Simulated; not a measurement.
# P2Ni2Eu, PBE: a self-consistent calculation at fixed positions

Program: an electronic-structure code (development build), plane waves with its own PAW datasets. The cell is strained, with displaced atoms. It was generated, and needn't be a real material.

## Input

Lengths are in Å, energies in eV and positions fractional. Keys for the starting density, mixing and convergence are left out.

```yaml
crystal:
  lattice:
    - [-0.032154, 3.937289, 0.050617]
    - [3.88946, -0.032154, -0.015239]
    - [1.946975, 1.891713, -4.765576]
  atoms:
    - { symbol: P, position: [0.358618, 0.392652, 0.26668] }
    - { symbol: P, position: [0.689225, 0.593542, 0.757193] }
    - { symbol: Ni, position: [0.742797, 0.201446, 0.488093] }
    - { symbol: Ni, position: [0.227737, 0.801711, 0.500801] }
    - { symbol: Eu, position: [0.062381, 0.025001, 0.944648] }
kpoints:
  mp_grid: { grid: [5, 5, 4], shift: [0.5, 0.0, 0.5] }
magnetization:
  spin_polarized: true
scf:
  occupations: { method: fermi_dirac }
hamiltonian:
  pseudopotentials: { kind: paw }
  xc: pbe
basis:
  ecutwfc: 420
```

## Result

- Free energy: -21961.0728 eV per cell, -4392.2146 eV per atom (its zero depends on the PAW datasets)
- Energy extrapolated to zero smearing: -21960.9953 eV per cell
- Valence electrons: 63
- k-points at the start of the run: 50
- Spin: collinear
- Total spin moment of the cell: about 6.6 μB

Electrons near each atom are the smooth valence density's integral over a sphere (radii in Å: P 1.39, Ni 1.38, Eu 1.40). The spheres may overlap, only waves up to 11 Å⁻¹ are summed, and the values aren't ionic charges. The spin moments are the program's own, from other spheres that don't overlap.

| Atom | Electrons | Spin moment, μB |
|---|---|---|
| P 1 | 5.01 | -0.02 |
| P 2 | 5.09 | -0.02 |
| Ni 3 | 18.17 | -0.03 |
| Ni 4 | 18.35 | -0.02 |
| Eu 5 | 14.96 | 6.45 |

Long-wave Fourier components of the smooth valence density, as the integral over the cell of the density times exp(-iG·r), in electrons:

| h k l | d, Å | Re | Im |
|---|---|---|---|
| 0 0 1 | 4.782 | -19.7 | 3.43 |
| 1 0 0 | 3.673 | 9.39 | -3.83 |
| 0 1 1 | 3.612 | -2.03 | 1.95 |
| 1 0 1 | 3.608 | 6.92 | 0.41 |
| 0 1 0 | 3.593 | 16.2 | -2.02 |
| 1 -1 0 | 2.789 | -13.0 | -5.19 |
| 1 1 1 | 2.744 | -13.2 | -5.24 |
| 1 0 -1 | 2.509 | 5.73 | -5.72 |
| 0 1 2 | 2.474 | 18.0 | 4.42 |
| 0 1 -1 | 2.457 | 1.46 | -3.36 |
| 1 0 2 | 2.447 | 7.72 | 1.87 |
| 1 -1 -1 | 2.434 | 27.9 | -2.62 |
| 1 1 0 | 2.393 | 29.3 | -2.01 |
| 0 0 2 | 2.391 | 27.7 | 6.84 |

This state isn't known to be the ground state.
